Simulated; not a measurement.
# La2B4C4, Hartree-Fock: a self-consistent calculation at fixed positions

Program: an electronic-structure code (development build), plane waves with its own PAW datasets. The cell is strained, with displaced atoms. It was generated, and needn't be a real material.

## Input

Lengths are in Å, energies in eV and positions fractional. Keys for the starting density, mixing and convergence are left out.

```yaml
crystal:
  lattice:
    - [5.508382, -0.052967, 0.004514]
    - [-0.052967, 5.351768, 0.077935]
    - [0.003308, 0.057113, 3.932515]
  atoms:
    - { symbol: La, position: [0.991025, 0.984111, 0.015789] }
    - { symbol: La, position: [0.502206, 0.48483, 0.0256] }
    - { symbol: B, position: [0.351022, 0.857148, 0.492544] }
    - { symbol: B, position: [0.142964, 0.358504, 0.481258] }
    - { symbol: B, position: [0.622912, 0.147643, 0.515762] }
    - { symbol: B, position: [0.86856, 0.64511, 0.490836] }
    - { symbol: C, position: [0.153004, 0.658728, 0.492965] }
    - { symbol: C, position: [0.338229, 0.179588, 0.521968] }
    - { symbol: C, position: [0.809847, 0.355073, 0.510189] }
    - { symbol: C, position: [0.677249, 0.819012, 0.503542] }
kpoints:
  mp_grid: { grid: [2, 2, 3], shift: [0, 0, 0] }
magnetization:
  spin_polarized: false
scf:
  occupations: { method: fermi_dirac, width: 0.0674 }
hamiltonian:
  pseudopotentials: { kind: paw }
  xc: hf
basis:
  ecutwfc: 420
```

## Result

The hybrid ran on the mesh above. Its free energy and density were then corrected to a 3×4×5 mesh, by adding the change that a PBE run showed between the two meshes.

- Free energy: -13950.1992 eV per cell, -1395.0199 eV per atom (its zero depends on the PAW datasets)
- Valence electrons: 50
- k-points at the start of the run: 8
- Spin: not polarised

Electrons near each atom are the smooth valence density's integral over a sphere (radii in Å: La 1.40, B 1.15, C 1.06). The spheres may overlap, only waves up to 11 Å⁻¹ are summed, and the values aren't ionic charges.

| Atom | Electrons |
|---|---|
| La 1 | 8.14 |
| La 2 | 8.18 |
| B 3 | 3.40 |
| B 4 | 3.66 |
| B 5 | 3.69 |
| B 6 | 4.17 |
| C 7 | 4.44 |
| C 8 | 4.40 |
| C 9 | 4.29 |
| C 10 | 4.25 |

Long-wave Fourier components of the smooth valence density, as its integral over the cell times exp(-iG·r), in electrons:

| h k l | d, Å | Re | Im |
|---|---|---|---|
| 1 0 0 | 5.508 | -0.14 | 0.77 |
| 0 1 0 | 5.349 | -1.15 | 0.21 |
| 0 0 1 | 3.931 | -8.21 | -1.21 |
| 1 -1 0 | 3.875 | 5.95 | -2.39 |
| 1 1 0 | 3.800 | 4.77 | 2.01 |
| 0 1 1 | 3.213 | 1.50 | 0.47 |
| 1 0 1 | 3.203 | -0.16 | -0.12 |
| 1 0 -1 | 3.197 | 0.23 | 0.23 |
| 0 1 -1 | 3.125 | 0.31 | -0.75 |
| 1 -1 -1 | 2.787 | 10.1 | 1.45 |
| 1 1 1 | 2.763 | 11.1 | -0.75 |
| 2 0 0 | 2.754 | 0.88 | -0.09 |
| 1 -1 1 | 2.733 | 10.3 | -0.16 |
| 1 1 -1 | 2.703 | 10.4 | 1.17 |

This state isn't known to be the ground state.
